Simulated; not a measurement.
# Se2O6Re2S, r2SCAN: a self-consistent calculation at fixed positions

Program: an electronic-structure code (development build), plane waves with its own PAW datasets. The cell is a crystal's, with a point defect. It was generated, and needn't be a real material.

## Input

Lengths are in Å, energies in eV and positions fractional. Keys for the starting density, mixing and convergence are left out.

```yaml
crystal:
  lattice:
    - [4.700256, 0.0673, 0.104282]
    - [0.081685, 5.495389, -0.086889]
    - [-1.787992, -0.127758, 6.186576]
  atoms:
    - { symbol: Se, position: [0.110869, 0.759572, 0.169826] }
    - { symbol: Se, position: [0.890861, 0.255532, 0.826146] }
    - { symbol: O, position: [0.723616, 0.768111, 0.154055] }
    - { symbol: O, position: [0.291303, 0.238116, 0.902998] }
    - { symbol: Re, position: [0.685724, 0.231265, 0.295885] }
    - { symbol: Re, position: [0.348911, 0.779099, 0.712803] }
    - { symbol: O, position: [0.202993, 0.5111, 0.321396] }
    - { symbol: O, position: [0.827449, 0.997635, 0.664288] }
    - { symbol: O, position: [0.812586, 0.473475, 0.662701] }
    - { symbol: O, position: [0.206186, 0.984861, 0.336961] }
    - { symbol: S, position: [0.762465, 0.734686, 0.464778] }
kpoints:
  mp_grid: { grid: [4, 4, 3], shift: [0.0, 0.5, 0.0] }
magnetization:
  spin_polarized: false
scf:
  occupations: { method: fermi_dirac }
  lower_state_search: "off"
hamiltonian:
  pseudopotentials: { kind: paw }
  xc: r2scan
total_charge: 1
basis:
  ecutwfc: 500
```

## Result

- Free energy: -37017.3749 eV per cell, -3365.2159 eV per atom (its zero depends on the PAW datasets)
- Energy extrapolated to zero smearing: -37017.1836 eV per cell
- Valence electrons: 103
- k-points at the start of the run: 24
- Spin: not polarised

Electrons near each atom are the smooth valence density's integral over a sphere (radii in Å: Se 1.40, O 0.95, Re 1.40, S 1.32). The spheres may overlap, only waves up to 11 Å⁻¹ are summed, and the values aren't ionic charges.

| Atom | Electrons |
|---|---|
| Se 1 | 16.92 |
| Se 2 | 16.76 |
| O 3 | 5.65 |
| O 4 | 5.55 |
| Re 5 | 12.77 |
| Re 6 | 12.82 |
| O 7 | 5.68 |
| O 8 | 5.78 |
| O 9 | 5.89 |
| O 10 | 5.80 |
| S 11 | 5.46 |

Long-wave Fourier components of the smooth valence density, as its integral over the cell times exp(-iG·r), in electrons:

| h k l | d, Å | Re | Im |
|---|---|---|---|
| 0 0 1 | 6.222 | -1.20 | -2.39 |
| 0 1 0 | 5.491 | 4.59 | 4.32 |
| 1 0 0 | 4.544 | 14.6 | 4.36 |
| 1 0 -1 | 4.219 | 11.4 | -5.14 |
| 0 1 -1 | 4.186 | -11.3 | -4.06 |
| 0 1 1 | 4.052 | 11.1 | -4.25 |
| 1 1 0 | 3.535 | 18.8 | -2.50 |
| 1 -1 0 | 3.468 | -20.8 | -0.20 |
| 1 1 -1 | 3.413 | -27.3 | 1.08 |
| 1 0 1 | 3.291 | -0.25 | -5.31 |
| 1 -1 -1 | 3.282 | 21.1 | 1.35 |
| 0 0 2 | 3.111 | -33.1 | 1.28 |
| 1 0 -2 | 2.941 | -7.80 | 0.74 |
| 1 -1 1 | 2.827 | -16.0 | -1.69 |

This state isn't known to be the ground state.
